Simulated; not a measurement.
# O4AsSi, PBEsol: a self-consistent calculation at fixed positions

Program: an electronic-structure code (development build), plane waves with its own PAW datasets. The cell is a known structure type with other elements put in, at an estimated volume. It was generated, and needn't be a real material.

## Input

Lengths are in Å, energies in eV and positions fractional. Keys for the starting density, mixing and convergence are left out.

```yaml
crystal:
  lattice:
    - [0.0, 4.738658, 0.0]
    - [4.738658, 0.0, 0.0]
    - [2.369329, 2.369329, -3.615135]
  atoms:
    - { symbol: O, position: [0.40589, 0.29022, 0.73524] }
    - { symbol: O, position: [0.70978, 0.14113, 0.26476] }
    - { symbol: O, position: [0.85887, 0.97454, 0.73524] }
    - { symbol: O, position: [0.02546, 0.59411, 0.26476] }
    - { symbol: As, position: [0.0, 0.0, 0.0] }
    - { symbol: Si, position: [0.75, 0.25, 0.5] }
kpoints:
  mp_grid: { grid: [5, 5, 5], shift: [0.0, 0.0, 0.5] }
magnetization:
  spin_polarized: false
scf:
  occupations: { method: gaussian, width: 0.037 }
  lower_state_search: "off"
hamiltonian:
  pseudopotentials: { kind: paw }
  xc: pbesol
basis:
  ecutwfc: 420
```

## Result

- Free energy: -7676.9928 eV per cell, -1279.4988 eV per atom (its zero depends on the PAW datasets)
- Energy extrapolated to zero smearing: -7676.9895 eV per cell
- Valence electrons: 43
- k-points at the start of the run: 21
- Spin: not polarised

Electrons near each atom are the smooth valence density's integral over a sphere (radii in Å: O 0.95, As 1.40, Si 1.40). The spheres may overlap, only waves up to 11 Å⁻¹ are summed, and the values aren't ionic charges.

| Atom | Electrons |
|---|---|
| O 1 | 5.92 |
| O 2 | 5.92 |
| O 3 | 5.92 |
| O 4 | 5.92 |
| As 5 | 15.75 |
| Si 6 | 8.55 |

Long-wave Fourier components of the smooth valence density, as its integral over the cell times exp(-iG·r), in electrons:

| h k l | d, Å | Re | Im |
|---|---|---|---|
| 0 1 0 | 3.963 | 14.0 | -6.93 |
| 0 1 1 | 3.963 | 14.0 | 6.93 |
| 1 0 0 | 3.963 | 14.0 | 6.93 |
| 1 0 1 | 3.963 | 14.0 | -6.93 |
| 0 0 1 | 3.615 | 7.58 | 0.00 |
| 1 1 1 | 3.351 | 7.68 | 0.00 |
| 1 -1 0 | 3.351 | 7.68 | 0.00 |
| 1 1 0 | 2.458 | 9.18 | 12.8 |
| 1 1 2 | 2.458 | 9.18 | -12.8 |
| 1 -1 1 | 2.458 | 9.18 | 12.8 |
| 1 -1 -1 | 2.458 | 9.18 | -12.8 |
| 0 2 1 | 2.369 | -1.26 | 0.00 |
| 2 0 1 | 2.369 | -1.26 | 0.00 |
| 0 1 -1 | 2.148 | 5.50 | -2.62 |

This state isn't known to be the ground state.
